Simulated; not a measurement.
# As2Zr2Ti2O, RPBE: a self-consistent calculation at fixed positions

Program: an electronic-structure code (development build), plane waves with its own PAW datasets. The cell is a known structure type with other elements put in, at an estimated volume. It was generated, and needn't be a real material.

## Input

Lengths are in Å, energies in eV and positions fractional. Keys for the starting density, mixing and convergence are left out.

```yaml
crystal:
  lattice:
    - [0.0, 3.966622, 0.0]
    - [3.966622, 0.0, 0.0]
    - [1.983311, 1.983311, -7.908182]
  atoms:
    - { symbol: As, position: [0.12149, 0.12149, 0.75702] }
    - { symbol: As, position: [0.87851, 0.87851, 0.24298] }
    - { symbol: Zr, position: [0.3188, 0.3188, 0.3624] }
    - { symbol: Zr, position: [0.6812, 0.6812, 0.6376] }
    - { symbol: Ti, position: [0.5, 0.0, 0.0] }
    - { symbol: Ti, position: [0.0, 0.5, 0.0] }
    - { symbol: O, position: [0.5, 0.5, 0.0] }
kpoints:
  mp_grid: { grid: [5, 5, 3], shift: [0.0, 0.0, 0.0] }
magnetization:
  spin_polarized: false
scf:
  occupations: { method: fermi_dirac }
  lower_state_search: "off"
hamiltonian:
  pseudopotentials: { kind: paw }
  xc: rpbe
basis:
  ecutwfc: 420
```

## Result

- Free energy: -23688.7844 eV per cell, -3384.1121 eV per atom (its zero depends on the PAW datasets)
- Energy extrapolated to zero smearing: -23688.7005 eV per cell
- Valence electrons: 84
- k-points at the start of the run: 24
- Spin: not polarised

Electrons near each atom are the smooth valence density's integral over a sphere (radii in Å: As 1.40, Zr 1.40, Ti 1.40, O 0.95). The spheres may overlap, only waves up to 11 Å⁻¹ are summed, and the values aren't ionic charges.

| Atom | Electrons |
|---|---|
| As 1 | 14.22 |
| As 2 | 14.22 |
| Zr 3 | 9.82 |
| Zr 4 | 9.82 |
| Ti 5 | 11.39 |
| Ti 6 | 11.39 |
| O 7 | 5.82 |

Long-wave Fourier components of the smooth valence density, as its integral over the cell times exp(-iG·r), in electrons:

| h k l | d, Å | Re | Im |
|---|---|---|---|
| 0 0 1 | 7.908 | 15.1 | 0.00 |
| 0 0 2 | 3.954 | -2.96 | 0.00 |
| 0 1 0 | 3.848 | 5.57 | 0.00 |
| 0 1 1 | 3.848 | 5.57 | 0.00 |
| 1 0 0 | 3.848 | 5.57 | 0.00 |
| 1 0 1 | 3.848 | 5.57 | 0.00 |
| 0 1 2 | 3.170 | -6.23 | 0.00 |
| 0 1 -1 | 3.170 | -6.23 | 0.00 |
| 1 0 2 | 3.170 | -6.23 | 0.00 |
| 1 0 -1 | 3.170 | -6.23 | 0.00 |
| 1 1 1 | 2.805 | 20.3 | 0.00 |
| 1 -1 0 | 2.805 | 20.3 | 0.00 |
| 1 1 0 | 2.643 | -14.6 | 0.00 |
| 1 1 2 | 2.643 | -14.6 | 0.00 |

This state isn't known to be the ground state.
